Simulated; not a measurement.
# Zn8Sb8, a composed functional: a self-consistent calculation at fixed positions

Program: an electronic-structure code (development build), plane waves with its own PAW datasets. The cell is a slab in vacuum. It was generated, and needn't be a real material.

## Input

Lengths are in Å, energies in eV and positions fractional. Keys for the starting density, mixing and convergence are left out.

```yaml
crystal:
  lattice:
    - [9.979975, 0.0, 0.0]
    - [0.610532, 7.697967, 0.0]
    - [0.0, 0.0, 21.55569891]
  atoms:
    - { symbol: Zn, position: [0.421381, 0.810285, 0.58563231] }
    - { symbol: Zn, position: [0.176451, 0.301804, 0.54410589] }
    - { symbol: Zn, position: [0.3977, 0.112829, 0.40346224] }
    - { symbol: Zn, position: [0.765943, 0.610458, 0.48828109] }
    - { symbol: Zn, position: [0.949793, 0.143449, 0.41964708] }
    - { symbol: Zn, position: [0.263376, 0.660024, 0.4694447] }
    - { symbol: Zn, position: [0.027027, 0.814753, 0.60567273] }
    - { symbol: Zn, position: [0.610522, 0.292353, 0.50465431] }
    - { symbol: Sb, position: [0.301337, 0.040461, 0.51724693] }
    - { symbol: Sb, position: [0.301134, 0.515931, 0.60531902] }
    - { symbol: Sb, position: [0.697542, 0.815379, 0.55548487] }
    - { symbol: Sb, position: [0.894947, 0.341313, 0.56103531] }
    - { symbol: Sb, position: [0.107846, 0.891632, 0.49215781] }
    - { symbol: Sb, position: [0.142953, 0.37781, 0.39432728] }
    - { symbol: Sb, position: [0.711764, 0.080808, 0.45525654] }
    - { symbol: Sb, position: [0.525402, 0.63356, 0.43398006] }
kpoints:
  mp_grid: { grid: [2, 3, 1], shift: [0.0, 0.5, 0.0] }
magnetization:
  spin_polarized: false
scf:
  occupations: { method: methfessel_paxton, width: 0.0128 }
  lower_state_search: "off"
hamiltonian:
  pseudopotentials: { kind: paw }
  xc: { exchange: { rpbe: 0.82, rpw86: 0.18 }, correlation: lyp }
efield:
  axis: 3
  dipole_correction: true
basis:
  ecutwfc: 420
```

## Result

- Free energy: -78598.0911 eV per cell, -4912.3807 eV per atom (its zero depends on the PAW datasets)
- Energy extrapolated to zero smearing: -78598.0909 eV per cell
- Valence electrons: 216
- k-points at the start of the run: 4
- Spin: not polarised

Electrons near each atom are the smooth valence density's integral over a sphere (radii in Å: Zn 1.40, Sb 1.40). The spheres may overlap, only waves up to 11 Å⁻¹ are summed, and the values aren't ionic charges.

| Atom | Electrons |
|---|---|
| Zn 1 | 11.16 |
| Zn 2 | 11.38 |
| Zn 3 | 10.89 |
| Zn 4 | 11.45 |
| Zn 5 | 11.08 |
| Zn 6 | 11.32 |
| Zn 7 | 10.90 |
| Zn 8 | 11.39 |
| Sb 9 | 13.54 |
| Sb 10 | 13.05 |
| Sb 11 | 13.19 |
| Sb 12 | 12.95 |
| Sb 13 | 13.46 |
| Sb 14 | 12.92 |
| Sb 15 | 13.34 |
| Sb 16 | 13.01 |

Long-wave Fourier components of the smooth valence density, as its integral over the cell times exp(-iG·r), in electrons:

| h k l | d, Å | Re | Im |
|---|---|---|---|
| 0 0 1 | 21.556 | -195 | 2.72 |
| 0 0 2 | 10.778 | 140 | -4.11 |
| 1 0 0 | 9.949 | -0.40 | -22.5 |
| 1 0 1 | 9.033 | 3.77 | 19.6 |
| 1 0 -1 | 9.033 | -0.95 | 13.7 |
| 0 1 0 | 7.698 | 3.94 | 1.34 |
| 1 0 2 | 7.310 | -7.84 | -8.05 |
| 1 0 -2 | 7.310 | 0.48 | 3.07 |
| 0 1 1 | 7.250 | -23.6 | -6.09 |
| 0 1 -1 | 7.250 | 12.3 | 3.03 |
| 0 0 3 | 7.185 | -72.1 | 3.58 |
| 1 1 0 | 6.335 | 2.33 | -12.4 |
| 0 1 2 | 6.264 | 36.2 | 9.24 |
| 0 1 -2 | 6.264 | -17.1 | -5.37 |

This state isn't known to be the ground state.
